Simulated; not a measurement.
# Bi2Mg2BaSi6WSb2, r2SCAN: a self-consistent calculation at fixed positions

Program: an electronic-structure code (development build), plane waves with its own PAW datasets. The cell is a stack of two films. It was generated, and needn't be a real material.

## Input

Lengths are in Å, energies in eV and positions fractional. Keys for the starting density, mixing and convergence are left out.

```yaml
crystal:
  lattice:
    - [4.248307, -0.019659, -0.090055]
    - [0.034734, -7.74261, 0.073351]
    - [-0.223396, -0.102989, 11.074875]
  atoms:
    - { symbol: Bi, position: [0.762244, 0.504302, 0.351257] }
    - { symbol: Bi, position: [0.883062, 0.981742, 0.075231] }
    - { symbol: Mg, position: [0.84687, 0.878734, 0.386312] }
    - { symbol: Mg, position: [0.743271, 0.635316, 0.082208] }
    - { symbol: Ba, position: [0.317233, 0.275788, 0.221646] }
    - { symbol: Si, position: [0.035858, 0.605253, 0.676155] }
    - { symbol: Si, position: [0.014076, 0.073522, 0.917123] }
    - { symbol: Si, position: [0.060039, 0.938905, 0.589393] }
    - { symbol: W, position: [0.586813, 0.700806, 0.582137] }
    - { symbol: Si, position: [0.547108, 0.419204, 0.857132] }
    - { symbol: Si, position: [0.519901, 0.924337, 0.736652] }
    - { symbol: Si, position: [0.66543, 0.313272, 0.550471] }
    - { symbol: Sb, position: [0.044613, 0.193697, 0.743421] }
    - { symbol: Sb, position: [0.060778, 0.706076, 0.88733] }
kpoints:
  mp_grid: { grid: [4, 3, 2], shift: [0.0, 0.5, 0.0] }
magnetization:
  spin_polarized: false
scf:
  occupations: { method: fermi_dirac }
  lower_state_search: "off"
hamiltonian:
  pseudopotentials: { kind: paw }
  xc: r2scan
basis:
  ecutwfc: 500
```

## Result

- Free energy: -61854.4932 eV per cell, -4418.1781 eV per atom (its zero depends on the PAW datasets)
- Energy extrapolated to zero smearing: -61854.3602 eV per cell
- Valence electrons: 128
- k-points at the start of the run: 14
- Spin: not polarised

Electrons near each atom are the smooth valence density's integral over a sphere (radii in Å: Bi 1.40, Mg 1.40, Ba 1.40, Si 1.40, W 1.40, Sb 1.40). The spheres may overlap, only waves up to 11 Å⁻¹ are summed, and the values aren't ionic charges.

| Atom | Electrons |
|---|---|
| Bi 1 | 13.06 |
| Bi 2 | 13.44 |
| Mg 3 | 8.90 |
| Mg 4 | 8.92 |
| Ba 5 | 7.44 |
| Si 6 | 3.61 |
| Si 7 | 4.47 |
| Si 8 | 3.33 |
| W 9 | 12.50 |
| Si 10 | 2.80 |
| Si 11 | 3.25 |
| Si 12 | 2.91 |
| Sb 13 | 13.42 |
| Sb 14 | 13.22 |

Long-wave Fourier components of the smooth valence density, as its integral over the cell times exp(-iG·r), in electrons:

| h k l | d, Å | Re | Im |
|---|---|---|---|
| 0 0 1 | 11.066 | 2.54 | 6.97 |
| 0 1 0 | 7.741 | -1.53 | 18.2 |
| 0 1 1 | 6.401 | 7.65 | 5.49 |
| 0 1 -1 | 6.287 | 10.7 | -6.00 |
| 0 0 2 | 5.533 | -1.91 | 0.32 |
| 0 1 2 | 4.543 | 1.34 | 14.3 |
| 0 1 -2 | 4.461 | 5.64 | 33.7 |
| 1 0 0 | 4.245 | 24.3 | 26.6 |
| 1 0 -1 | 4.020 | -1.80 | -14.7 |
| 1 0 1 | 3.910 | 33.0 | 1.36 |
| 0 2 0 | 3.871 | -6.77 | -12.3 |
| 1 1 0 | 3.738 | -1.81 | -5.83 |
| 1 -1 0 | 3.707 | 32.2 | -5.37 |
| 0 0 3 | 3.689 | 8.00 | -11.7 |

This state isn't known to be the ground state.
